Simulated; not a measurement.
# GdPd2Al2Te, r2SCAN: a self-consistent calculation at fixed positions

Program: an electronic-structure code (development build), plane waves with its own PAW datasets. The cell is a crystal's, with a point defect. It was generated, and needn't be a real material.

## Input

Lengths are in Å, energies in eV and positions fractional. Keys for the starting density, mixing and convergence are left out.

```yaml
crystal:
  lattice:
    - [5.525895, -0.013675, 0.017622]
    - [-2.77479, 4.958081, -0.020802]
    - [0.013706, -0.01077, 4.338104]
  atoms:
    - { symbol: Gd, position: [0.008976, 0.989148, 0.94138] }
    - { symbol: Pd, position: [0.417525, 0.743088, 0.029263] }
    - { symbol: Pd, position: [0.726271, 0.362132, 0.012396] }
    - { symbol: Al, position: [0.531445, 0.032016, 0.453153] }
    - { symbol: Te, position: [0.487526, 0.584856, 0.454782] }
    - { symbol: Al, position: [0.947835, 0.475479, 0.459467] }
kpoints:
  mp_grid: { grid: [4, 4, 4], shift: [0.5, 0.0, 0.5] }
magnetization:
  spin_polarized: false
scf:
  occupations: { method: fermi_dirac }
  lower_state_search: standard
hamiltonian:
  pseudopotentials: { kind: paw }
  xc: r2scan
basis:
  ecutwfc: 500
```

## Result

- Free energy: -31386.2455 eV per cell, -5231.0409 eV per atom (its zero depends on the PAW datasets)
- Energy extrapolated to zero smearing: -31386.1560 eV per cell
- Valence electrons: 76
- k-points at the start of the run: 32
- Spin: not polarised

Electrons near each atom are the smooth valence density's integral over a sphere (radii in Å: Gd 1.40, Pd 1.40, Al 1.40, Te 1.40). The spheres may overlap, only waves up to 11 Å⁻¹ are summed, and the values aren't ionic charges.

| Atom | Electrons |
|---|---|
| Gd 1 | 15.80 |
| Pd 2 | 17.87 |
| Pd 3 | 17.53 |
| Al 4 | 2.53 |
| Te 5 | 14.67 |
| Al 6 | 2.45 |

Long-wave Fourier components of the smooth valence density, as its integral over the cell times exp(-iG·r), in electrons:

| h k l | d, Å | Re | Im |
|---|---|---|---|
| 0 1 0 | 4.951 | -7.30 | 10.5 |
| 1 -1 0 | 4.835 | 4.21 | 7.25 |
| 1 0 0 | 4.815 | -13.9 | 6.60 |
| 0 0 1 | 4.338 | 27.1 | -3.09 |
| 0 1 -1 | 3.271 | 7.65 | -8.34 |
| 0 1 1 | 3.255 | 12.9 | 6.05 |
| 1 -1 1 | 3.242 | -6.54 | -1.34 |
| 1 0 1 | 3.228 | 7.62 | 15.0 |
| 1 0 -1 | 3.218 | 7.68 | -3.01 |
| 1 -1 -1 | 3.216 | -13.3 | -8.92 |
| 1 -2 0 | 2.840 | 27.4 | -5.69 |
| 1 1 0 | 2.828 | 32.6 | -19.1 |
| 2 -1 0 | 2.763 | 21.1 | -19.5 |
| 0 2 0 | 2.476 | 1.29 | 3.25 |

This state isn't known to be the ground state.
